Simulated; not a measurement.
# S4Tl3Ta, a composed functional: a self-consistent calculation at fixed positions

Program: an electronic-structure code (development build), plane waves with its own PAW datasets. The cell is strained, with displaced atoms. It was generated, and needn't be a real material.

## Input

Lengths are in Å, energies in eV and positions fractional. Keys for the starting density, mixing and convergence are left out.

```yaml
crystal:
  lattice:
    - [-3.984374, 3.823465, 3.906949]
    - [3.85769, -3.833307, 3.790107]
    - [4.034993, 3.883926, -3.91679]
  atoms:
    - { symbol: S, position: [0.38551, 0.393076, 0.382821] }
    - { symbol: S, position: [0.623537, 0.997195, 0.006782] }
    - { symbol: S, position: [0.019223, 0.005742, 0.635625] }
    - { symbol: S, position: [0.021104, 0.648225, 0.987911] }
    - { symbol: Tl, position: [0.003665, 0.546687, 0.514168] }
    - { symbol: Tl, position: [0.53806, 0.992705, 0.499857] }
    - { symbol: Tl, position: [0.50184, 0.503481, 0.993212] }
    - { symbol: Ta, position: [0.995908, 0.018916, 0.019406] }
kpoints:
  mp_grid: { grid: [4, 4, 3], shift: [0.0, 0.5, 0.5] }
magnetization:
  spin_polarized: false
scf:
  occupations: { method: fermi_dirac }
  lower_state_search: "off"
hamiltonian:
  pseudopotentials: { kind: paw }
  xc: { exchange: rpw86, correlation: lyp }
basis:
  ecutwfc: 420
```

## Result

- Free energy: -48203.3860 eV per cell, -6025.4233 eV per atom (its zero depends on the PAW datasets)
- Energy extrapolated to zero smearing: -48203.3859 eV per cell
- Valence electrons: 76
- k-points at the start of the run: 24
- Spin: not polarised

Electrons near each atom are the smooth valence density's integral over a sphere (radii in Å: S 1.32, Tl 1.40, Ta 1.40). The spheres may overlap, only waves up to 11 Å⁻¹ are summed, and the values aren't ionic charges.

| Atom | Electrons |
|---|---|
| S 1 | 5.20 |
| S 2 | 5.25 |
| S 3 | 5.21 |
| S 4 | 5.23 |
| Tl 5 | 11.16 |
| Tl 6 | 11.15 |
| Tl 7 | 11.15 |
| Ta 8 | 10.86 |

Long-wave Fourier components of the smooth valence density, as the integral over the cell of the density times exp(-iG·r), in electrons:

| h k l | d, Å | Re | Im |
|---|---|---|---|
| 1 0 -1 | 5.600 | 1.69 | -2.17 |
| 0 0 1 | 5.549 | 2.50 | 0.65 |
| 1 -1 0 | 5.478 | 3.25 | 1.49 |
| 0 1 -1 | 5.451 | 3.24 | -1.32 |
| 1 0 0 | 5.439 | 2.43 | 1.57 |
| 0 1 0 | 5.421 | 2.99 | 3.23 |
| 1 -1 -1 | 3.945 | 22.0 | 2.29 |
| 1 -1 1 | 3.853 | 23.8 | 0.03 |
| 1 1 -1 | 3.847 | 23.4 | -2.84 |
| 1 0 -2 | 3.246 | -2.24 | 11.8 |
| 2 -1 -1 | 3.214 | -2.01 | 1.95 |
| 1 1 -2 | 3.198 | -0.74 | 10.0 |
| 0 1 -2 | 3.191 | -1.20 | 10.8 |
| 2 0 -1 | 3.180 | -1.55 | -3.84 |

This state isn't known to be the ground state.
